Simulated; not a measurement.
# Al2Se2, r2SCAN with spin-orbit coupling: a self-consistent calculation at fixed positions

Program: an electronic-structure code (development build), plane waves with its own PAW datasets. The cell is a known structure type with other elements put in, then strained and with its atoms displaced. It was generated, and needn't be a real material.

## Input

Lengths are in Å, energies in eV and positions fractional. Keys for the starting density, mixing and convergence are left out.

```yaml
crystal:
  lattice:
    - [3.818704, 0.006609, 0.037563]
    - [1.900035, -5.421919, 0.036672]
    - [-0.043048, 0.014542, -4.39301]
  atoms:
    - { symbol: Al, position: [0.447962, 0.17915, 0.795182] }
    - { symbol: Al, position: [0.753884, 0.796091, 0.290067] }
    - { symbol: Se, position: [0.150148, 0.723574, 0.818566] }
    - { symbol: Se, position: [0.885898, 0.261311, 0.226664] }
kpoints:
  mp_grid: { grid: [5, 4, 4], shift: [0.5, 0.0, 0.5] }
magnetization:
  noncollinear: true
  spin_orbit: true
scf:
  occupations: { method: gaussian, width: 0.0706 }
hamiltonian:
  pseudopotentials: { kind: paw_fr }
  xc: r2scan
basis:
  ecutwfc: 500
```

## Result

- Free energy: -12030.6323 eV per cell, -3007.6581 eV per atom (its zero depends on the PAW datasets)
- Energy extrapolated to zero smearing: -12030.6311 eV per cell
- Valence electrons: 38
- k-points at the start of the run: 40
- Spin: spinor wavefunctions, with every site's spin moment under 0.01 μB

Electrons near each atom are the smooth valence density's integral over a sphere (radii in Å: Al 1.40, Se 1.40). The spheres may overlap, only waves up to 11 Å⁻¹ are summed, and the values aren't ionic charges.

| Atom | Electrons |
|---|---|
| Al 1 | 1.70 |
| Al 2 | 1.74 |
| Se 3 | 14.99 |
| Se 4 | 14.96 |

Long-wave Fourier components of the smooth valence density, as its integral over the cell times exp(-iG·r), in electrons:

| h k l | d, Å | Re | Im |
|---|---|---|---|
| 0 1 0 | 5.425 | -2.07 | -0.08 |
| 0 0 1 | 4.392 | 7.45 | -1.05 |
| 1 0 0 | 3.606 | 15.4 | -1.28 |
| 1 1 0 | 3.598 | 14.4 | -0.22 |
| 0 1 -1 | 3.425 | 20.0 | 3.65 |
| 0 1 1 | 3.403 | -21.9 | 1.95 |
| 1 1 -1 | 2.812 | 19.1 | 1.44 |
| 1 0 -1 | 2.809 | -11.1 | -0.17 |
| 1 0 1 | 2.765 | 18.2 | -4.96 |
| 1 1 1 | 2.755 | -10.9 | 2.36 |
| 0 2 0 | 2.713 | -19.9 | -1.92 |
| 1 -1 0 | 2.630 | -15.7 | 2.41 |
| 1 2 0 | 2.621 | -16.4 | 0.31 |
| 0 2 -1 | 2.315 | -8.77 | -2.10 |

This state isn't known to be the ground state.
